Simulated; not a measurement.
# Al6Cr2, PBE: a self-consistent calculation at fixed positions

Program: an electronic-structure code (development build), plane waves with its own PAW datasets. The cell is a known structure type with other elements put in, then strained and with its atoms displaced. It was generated, and needn't be a real material.

## Input

Lengths are in Å, energies in eV and positions fractional. Keys for the starting density, mixing and convergence are left out.

```yaml
crystal:
  lattice:
    - [5.325997, 0.005253, 0.000376]
    - [0.004386, 4.410991, 0.019296]
    - [0.000331, 0.0203, 4.602219]
  atoms:
    - { symbol: Al, position: [0.307434, 0.976058, 0.185871] }
    - { symbol: Al, position: [0.792581, 0.986378, 0.20829] }
    - { symbol: Al, position: [0.777109, 0.453171, 0.879334] }
    - { symbol: Al, position: [0.253553, 0.548877, 0.836171] }
    - { symbol: Al, position: [0.996296, 0.528424, 0.279099] }
    - { symbol: Al, position: [0.494009, 0.00486, 0.593983] }
    - { symbol: Cr, position: [0.984833, 0.984214, 0.646282], spin: 3.0 }
    - { symbol: Cr, position: [0.474384, 0.514327, 0.353272], spin: 3.0 }
kpoints:
  mp_grid: { grid: [4, 4, 4], shift: [0.5, 0.5, 0.0] }
magnetization:
  spin_polarized: true
  magnetic_field: -41.43
scf:
  occupations: { method: fermi_dirac, width: 0.0135 }
hamiltonian:
  pseudopotentials: { kind: paw }
  xc: pbe
basis:
  ecutwfc: 420
```

## Result

- Free energy: -9977.0377 eV per cell, -1247.1297 eV per atom (its zero depends on the PAW datasets)
- Energy extrapolated to zero smearing: -9977.0365 eV per cell
- Valence electrons: 46
- k-points at the start of the run: 32
- Spin: collinear
- Total spin moment of the cell: about -2.8 μB

Electrons near each atom are the smooth valence density's integral over a sphere (radii in Å: Al 1.40, Cr 1.40). The spheres may overlap, only waves up to 11 Å⁻¹ are summed, and the values aren't ionic charges. The spin moments are the program's own, from other spheres that don't overlap.

| Atom | Electrons | Spin moment, μB |
|---|---|---|
| Al 1 | 2.76 | 0.01 |
| Al 2 | 2.80 | 0.02 |
| Al 3 | 2.54 | 0.01 |
| Al 4 | 2.56 | 0.02 |
| Al 5 | 2.74 | 0.00 |
| Al 6 | 2.76 | 0.01 |
| Cr 7 | 13.63 | -1.67 |
| Cr 8 | 13.79 | -0.88 |

Long-wave Fourier components of the smooth valence density, as its integral over the cell times exp(-iG·r), in electrons:

| h k l | d, Å | Re | Im |
|---|---|---|---|
| 1 0 0 | 5.326 | 0.18 | -0.81 |
| 0 0 1 | 4.602 | -12.8 | -1.33 |
| 0 1 0 | 4.411 | 0.13 | 2.81 |
| 1 0 1 | 3.482 | -1.21 | 15.6 |
| 1 0 -1 | 3.482 | 2.50 | -14.6 |
| 1 1 0 | 3.400 | 18.9 | 2.85 |
| 1 -1 0 | 3.394 | 17.7 | 2.44 |
| 0 1 1 | 3.199 | -0.79 | 13.2 |
| 0 1 -1 | 3.171 | -1.19 | -15.4 |
| 1 1 1 | 2.744 | -11.0 | -1.40 |
| 1 -1 -1 | 2.740 | -12.1 | -1.60 |
| 1 1 -1 | 2.726 | -9.27 | -1.77 |
| 1 -1 1 | 2.723 | -8.70 | -1.15 |
| 2 0 0 | 2.663 | 16.3 | 5.05 |

This state isn't known to be the ground state.
